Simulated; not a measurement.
# Ag2Hg2As2S6, r2SCAN: a self-consistent calculation at fixed positions

Program: an electronic-structure code (development build), plane waves with its own PAW datasets. The cell is a slab in vacuum. It was generated, and needn't be a real material.

## Input

Lengths are in Å, energies in eV and positions fractional. Keys for the starting density, mixing and convergence are left out.

```yaml
crystal:
  lattice:
    - [6.674439, 0.0, 0.0]
    - [-3.214086, -5.82842, 0.0]
    - [0.0, 0.0, 22.17951692]
  atoms:
    - { symbol: Ag, position: [0.202546, 0.156313, 0.45671868] }
    - { symbol: Ag, position: [0.397804, 0.444474, 0.61676352] }
    - { symbol: Hg, position: [0.753753, 0.104498, 0.60628013] }
    - { symbol: Hg, position: [0.858967, 0.494997, 0.44217686] }
    - { symbol: As, position: [0.527659, 0.819863, 0.4445114] }
    - { symbol: As, position: [0.069323, 0.764979, 0.60339817] }
    - { symbol: S, position: [0.524641, 0.505733, 0.39942216] }
    - { symbol: S, position: [0.773771, 0.789614, 0.55919008] }
    - { symbol: S, position: [0.082433, 0.496425, 0.54258424] }
    - { symbol: S, position: [0.244973, 0.811169, 0.38323648] }
    - { symbol: S, position: [0.858569, 0.098328, 0.39771107] }
    - { symbol: S, position: [0.36514, 0.113535, 0.55856423] }
kpoints:
  mp_grid: { grid: [3, 3, 1], shift: [0.5, 0.5, 0.0] }
magnetization:
  spin_polarized: false
scf:
  occupations: { method: fermi_dirac }
  lower_state_search: "off"
hamiltonian:
  pseudopotentials: { kind: paw }
  xc: r2scan
efield:
  axis: 3
  dipole_correction: true
basis:
  ecutwfc: 500
```

## Result

- Free energy: -58026.6130 eV per cell, -4835.5511 eV per atom (its zero depends on the PAW datasets)
- Energy extrapolated to zero smearing: -58026.5211 eV per cell
- Valence electrons: 144
- k-points at the start of the run: 5
- Spin: not polarised

Electrons near each atom are the smooth valence density's integral over a sphere (radii in Å: Ag 1.40, Hg 1.40, As 1.40, S 1.32). The spheres may overlap, only waves up to 11 Å⁻¹ are summed, and the values aren't ionic charges.

| Atom | Electrons |
|---|---|
| Ag 1 | 17.95 |
| Ag 2 | 17.90 |
| Hg 3 | 18.52 |
| Hg 4 | 18.50 |
| As 5 | 14.03 |
| As 6 | 14.03 |
| S 7 | 5.26 |
| S 8 | 5.33 |
| S 9 | 5.25 |
| S 10 | 5.16 |
| S 11 | 5.21 |
| S 12 | 5.25 |

Long-wave Fourier components of the smooth valence density, as its integral over the cell times exp(-iG·r), in electrons:

| h k l | d, Å | Re | Im |
|---|---|---|---|
| 0 0 1 | 22.180 | -123 | 11.4 |
| 0 0 2 | 11.090 | 68.4 | -13.3 |
| 0 0 3 | 7.393 | -5.99 | 1.83 |
| 1 0 0 | 5.845 | 2.00 | -0.20 |
| 0 1 0 | 5.828 | -2.18 | -2.65 |
| 1 -1 0 | 5.739 | 3.96 | 1.64 |
| 1 0 1 | 5.652 | -2.83 | -0.92 |
| 1 0 -1 | 5.652 | -3.28 | 1.54 |
| 0 1 1 | 5.637 | 4.83 | 2.64 |
| 0 1 -1 | 5.637 | -2.07 | 2.30 |
| 1 -1 1 | 5.556 | -7.06 | 3.10 |
| 1 -1 -1 | 5.556 | 0.50 | -3.21 |
| 0 0 4 | 5.545 | -40.0 | 19.2 |
| 1 0 2 | 5.170 | 4.84 | 0.19 |

This state isn't known to be the ground state.
